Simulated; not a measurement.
# K, r2SCAN: a self-consistent calculation at fixed positions

Program: an electronic-structure code (development build), plane waves with its own PAW datasets. The system is an isolated atom, molecule or cluster in a periodic box.

## Input

Lengths are in Å, energies in eV and positions fractional. Keys for the starting density, mixing and convergence are left out.

```yaml
crystal:
  lattice:
    - [10.568782, 0.0, 0.0]
    - [0.0, 10.568782, 0.0]
    - [0.0, 0.0, 10.568782]
  atoms:
    - { symbol: K, position: [0.5, 0.5, 0.5], spin: 1.0 }
kpoints:
  mp_grid: { grid: [1, 1, 1], shift: [0.0, 0.0, 0.0] }
magnetization:
  spin_polarized: true
scf:
  occupations: { method: fermi_dirac }
hamiltonian:
  pseudopotentials: { kind: paw }
  xc: r2scan
basis:
  ecutwfc: 500
```

## Result

- Free energy: -1541.6888 eV per cell, -1541.6888 eV per atom (its zero depends on the PAW datasets)
- Energy extrapolated to zero smearing: -1541.6805 eV per cell
- Valence electrons: 9
- k-points at the start of the run: 1
- Spin: collinear
- Total spin moment of the cell: about 1.0 μB

Electrons near each atom are the smooth valence density's integral over a sphere (radii in Å: K 1.40). The spheres may overlap, only waves up to 11 Å⁻¹ are summed, and the values aren't ionic charges. The spin moments are the program's own, from other spheres that don't overlap.

| Atom | Electrons | Spin moment, μB |
|---|---|---|
| K 1 | 7.78 | 0.91 |

Long-wave Fourier components of the smooth valence density, as its integral over the cell times exp(-iG·r), in electrons:

| h k l | d, Å | Re | Im |
|---|---|---|---|
| 0 0 1 | 10.569 | -8.29 | 0.00 |
| 0 1 0 | 10.569 | -8.29 | 0.00 |
| 1 0 0 | 10.569 | -8.29 | 0.00 |
| 0 1 1 | 7.473 | 7.77 | 0.00 |
| 0 1 -1 | 7.473 | 7.77 | 0.00 |
| 1 0 1 | 7.473 | 7.77 | 0.00 |
| 1 0 -1 | 7.473 | 7.77 | 0.00 |
| 1 1 0 | 7.473 | 7.77 | 0.00 |
| 1 -1 0 | 7.473 | 7.77 | 0.00 |
| 1 1 1 | 6.102 | -7.35 | 0.00 |
| 1 1 -1 | 6.102 | -7.35 | 0.00 |
| 1 -1 1 | 6.102 | -7.35 | 0.00 |
| 1 -1 -1 | 6.102 | -7.35 | 0.00 |
| 0 0 2 | 5.284 | 7.02 | 0.00 |

This state isn't known to be the ground state.
